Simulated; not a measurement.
# Au2Sn2Cs2, a composed functional: a self-consistent calculation at fixed positions

Program: an electronic-structure code (development build), plane waves with its own PAW datasets. The cell is a known structure type with other elements put in, at an estimated volume. It was generated, and needn't be a real material.

## Input

Lengths are in Å, energies in eV and positions fractional. Keys for the starting density, mixing and convergence are left out.

```yaml
crystal:
  lattice:
    - [4.974691, 0.0, 0.0]
    - [-2.487346, 4.308212, 0.0]
    - [0.0, 0.0, 7.801437]
  atoms:
    - { symbol: Au, position: [0.6667, 0.3333, 0.30797] }
    - { symbol: Au, position: [0.3334, 0.6667, 0.80797] }
    - { symbol: Sn, position: [0.6667, 0.3333, 0.72] }
    - { symbol: Sn, position: [0.3334, 0.6667, 0.22] }
    - { symbol: Cs, position: [0.0, 0.0, 0.0] }
    - { symbol: Cs, position: [0.0, 0.0, 0.5] }
kpoints:
  mp_grid: { grid: [3, 3, 1], shift: [0, 0, 0] }
magnetization:
  spin_polarized: false
scf:
  occupations: { method: fermi_dirac }
hamiltonian:
  pseudopotentials: { kind: paw }
  xc: { exchange: pbesol, correlation: pbesol, exx: { coeff: 0.32 } }
basis:
  ecutwfc: 420
```

## Result

The hybrid ran on the mesh above. Its free energy and density were then corrected to a 4×4×3 mesh, by adding the change that a PBEsol run showed between the two meshes.

- Free energy: -49318.5277 eV per cell, -8219.7546 eV per atom (its zero depends on the PAW datasets)
- Valence electrons: 84
- k-points at the start of the run: 4
- Spin: not polarised

Electrons near each atom are the smooth valence density's integral over a sphere (radii in Å: Au 1.40, Sn 1.40, Cs 1.40). The spheres may overlap, only waves up to 11 Å⁻¹ are summed, and the values aren't ionic charges.

| Atom | Electrons |
|---|---|
| Au 1 | 17.84 |
| Au 2 | 17.84 |
| Sn 3 | 12.16 |
| Sn 4 | 12.16 |
| Cs 5 | 6.77 |
| Cs 6 | 6.77 |

Long-wave Fourier components of the smooth valence density, as its integral over the cell times exp(-iG·r), in electrons:

| h k l | d, Å | Re | Im |
|---|---|---|---|
| 0 1 0 | 4.308 | -15.2 | 0.00 |
| 1 0 0 | 4.308 | -15.2 | 0.01 |
| 1 -1 0 | 4.308 | -15.2 | 0.01 |
| 0 0 2 | 3.901 | -30.4 | 11.6 |
| 0 1 1 | 3.771 | -6.15 | 11.7 |
| 0 1 -1 | 3.771 | 6.15 | 11.7 |
| 1 0 1 | 3.771 | 6.14 | -11.7 |
| 1 0 -1 | 3.771 | -6.15 | -11.7 |
| 1 -1 1 | 3.771 | -6.14 | 11.7 |
| 1 -1 -1 | 3.771 | 6.15 | 11.7 |
| 0 1 2 | 2.892 | 21.3 | -4.66 |
| 0 1 -2 | 2.892 | 21.3 | 4.66 |
| 1 0 2 | 2.892 | 21.2 | -4.65 |
| 1 0 -2 | 2.892 | 21.3 | 4.64 |

This state isn't known to be the ground state.
